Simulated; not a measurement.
# Au2ScOs2, PBEsol +U: a self-consistent calculation at fixed positions

Program: an electronic-structure code (development build), plane waves with its own PAW datasets. The cell is a known structure type with other elements put in, at an estimated volume. It was generated, and needn't be a real material.

## Input

Lengths are in Å, energies in eV and positions fractional. Keys for the starting density, mixing and convergence are left out.

```yaml
crystal:
  lattice:
    - [0.0, 4.17538122, 0.0]
    - [4.17538122, 0.0, 0.0]
    - [2.08769061, 2.08769061, -5.02313611]
  atoms:
    - { symbol: Au, position: [0.75, 0.25, 0.5] }
    - { symbol: Au, position: [0.25, 0.75, 0.5] }
    - { symbol: Sc, position: [0.0, 0.0, 0.0] }
    - { symbol: Os, position: [0.3881, 0.3881, 0.2238] }
    - { symbol: Os, position: [0.6119, 0.6119, 0.7762] }
kpoints:
  mp_grid: { grid: [5, 5, 4], shift: [0.0, 0.0, 0.5] }
magnetization:
  spin_polarized: false
scf:
  occupations: { method: gaussian, width: 0.1916 }
hamiltonian:
  pseudopotentials: { kind: paw }
  xc: pbesol
  hubbard:
    projectors: all-electron-ortho-atomic
    sites: [{ species: Os, l: d, u_eff: 0.9 }]
basis:
  ecutwfc: 420
```

## Result

- Free energy: -50623.2073 eV per cell, -10124.6415 eV per atom (its zero depends on the PAW datasets)
- Energy extrapolated to zero smearing: -50623.1739 eV per cell
- Valence electrons: 81
- k-points at the start of the run: 30
- Spin: not polarised

Electrons near each atom are the smooth valence density's integral over a sphere (radii in Å: Au 1.40, Sc 1.40, Os 1.40). The spheres may overlap, only waves up to 11 Å⁻¹ are summed, and the values aren't ionic charges.

| Atom | Electrons |
|---|---|
| Au 1 | 18.33 |
| Au 2 | 18.33 |
| Sc 3 | 9.33 |
| Os 4 | 15.35 |
| Os 5 | 15.35 |

Eigenvalues of the Hubbard occupation matrices (for one spin):

- Os 4 5d: 0.66 0.66 0.66 0.75 0.85
- Os 5 5d: 0.66 0.66 0.66 0.75 0.85

Long-wave Fourier components of the smooth valence density, as its integral over the cell times exp(-iG·r), in electrons:

| h k l | d, Å | Re | Im |
|---|---|---|---|
| 0 0 1 | 5.023 | -18.5 | 0.00 |
| 0 1 0 | 3.856 | -9.59 | 0.00 |
| 0 1 1 | 3.856 | -9.59 | 0.00 |
| 1 0 0 | 3.856 | -9.59 | 0.00 |
| 1 0 1 | 3.856 | -9.59 | 0.00 |
| 1 1 1 | 2.952 | 0.90 | 0.00 |
| 1 -1 0 | 2.952 | 0.90 | 0.00 |
| 0 1 2 | 2.612 | 13.4 | 0.00 |
| 0 1 -1 | 2.612 | 13.4 | 0.00 |
| 1 0 2 | 2.612 | 13.4 | 0.00 |
| 1 0 -1 | 2.612 | 13.4 | 0.00 |
| 1 1 0 | 2.545 | 27.6 | 0.00 |
| 1 1 2 | 2.545 | 27.6 | 0.00 |
| 1 -1 1 | 2.545 | 27.6 | 0.00 |

This state isn't known to be the ground state.
